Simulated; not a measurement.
# Li8Au4Cl4, a composed functional: a self-consistent calculation at fixed positions

Program: an electronic-structure code (development build), plane waves with its own PAW datasets. The cell is a known structure type with other elements put in, at an estimated volume. It was generated, and needn't be a real material.

## Input

Lengths are in Å, energies in eV and positions fractional. Keys for the starting density, mixing and convergence are left out.

```yaml
crystal:
  lattice:
    - [6.10907, 0.0, 0.0]
    - [7.1e-05, 6.10907, 0.0]
    - [3.5e-05, 3.5e-05, 8.036616]
  atoms:
    - { symbol: Li, position: [0.7501, 0.2501, 0.66262] }
    - { symbol: Li, position: [0.2499, 0.7499, 0.66262] }
    - { symbol: Li, position: [0.2501, 0.2499, 0.66261] }
    - { symbol: Li, position: [0.7499, 0.7501, 0.66261] }
    - { symbol: Li, position: [0.2501, 0.7501, 0.16262] }
    - { symbol: Li, position: [0.7499, 0.2499, 0.16261] }
    - { symbol: Li, position: [0.7501, 0.7499, 0.16261] }
    - { symbol: Li, position: [0.2499, 0.2501, 0.16261] }
    - { symbol: Au, position: [0.0, 0.0, 0.50689] }
    - { symbol: Au, position: [0.5, 0.5, 0.50689] }
    - { symbol: Au, position: [0.5, 0.5, 0.00689] }
    - { symbol: Au, position: [0.0, 0.0, 0.00689] }
    - { symbol: Cl, position: [0.0, 0.5, 0.258] }
    - { symbol: Cl, position: [0.5, 0.0, 0.258] }
    - { symbol: Cl, position: [0.5, 0.0, 0.758] }
    - { symbol: Cl, position: [0.0, 0.5, 0.758] }
kpoints:
  mp_grid: { grid: [3, 3, 3], shift: [0.0, 0.0, 0.0] }
magnetization:
  spin_polarized: false
scf:
  occupations: { method: fermi_dirac }
  lower_state_search: "off"
hamiltonian:
  pseudopotentials: { kind: paw }
  xc: { exchange: { pbe: 0.89, rpbe: 0.11 }, correlation: vwn5 }
basis:
  ecutwfc: 420
```

## Result

- Free energy: -59049.0031 eV per cell, -3690.5627 eV per atom (its zero depends on the PAW datasets)
- Energy extrapolated to zero smearing: -59049.0031 eV per cell
- Valence electrons: 128
- k-points at the start of the run: 10
- Spin: not polarised

Electrons near each atom are the smooth valence density's integral over a sphere (radii in Å: Li 1.40, Au 1.40, Cl 1.28). The spheres may overlap, only waves up to 11 Å⁻¹ are summed, and the values aren't ionic charges.

| Atom | Electrons |
|---|---|
| Li 1 | 3.05 |
| Li 2 | 3.05 |
| Li 3 | 3.05 |
| Li 4 | 3.05 |
| Li 5 | 3.05 |
| Li 6 | 3.05 |
| Li 7 | 3.05 |
| Li 8 | 3.05 |
| Au 9 | 17.91 |
| Au 10 | 17.91 |
| Au 11 | 17.91 |
| Au 12 | 17.91 |
| Cl 13 | 6.32 |
| Cl 14 | 6.32 |
| Cl 15 | 6.32 |
| Cl 16 | 6.32 |

Long-wave Fourier components of the smooth valence density, as its integral over the cell times exp(-iG·r), in electrons:

| h k l | d, Å | Re | Im |
|---|---|---|---|
| 1 1 0 | 4.320 | 39.5 | 0.00 |
| 1 -1 0 | 4.320 | 39.5 | 0.00 |
| 0 0 2 | 4.018 | 30.7 | -18.9 |
| 2 0 0 | 3.054 | 48.0 | 0.00 |
| 0 2 0 | 3.054 | 48.0 | 0.00 |
| 1 1 2 | 2.942 | 60.1 | -5.71 |
| 1 1 -2 | 2.942 | 60.1 | 5.71 |
| 1 -1 2 | 2.942 | 60.1 | -5.71 |
| 1 -1 -2 | 2.942 | 60.1 | 5.71 |
| 2 0 2 | 2.432 | 33.9 | 9.36 |
| 0 2 2 | 2.432 | 33.9 | 9.36 |
| 0 2 -2 | 2.432 | 33.9 | -9.36 |
| 2 0 -2 | 2.432 | 33.9 | -9.36 |

This state isn't known to be the ground state.
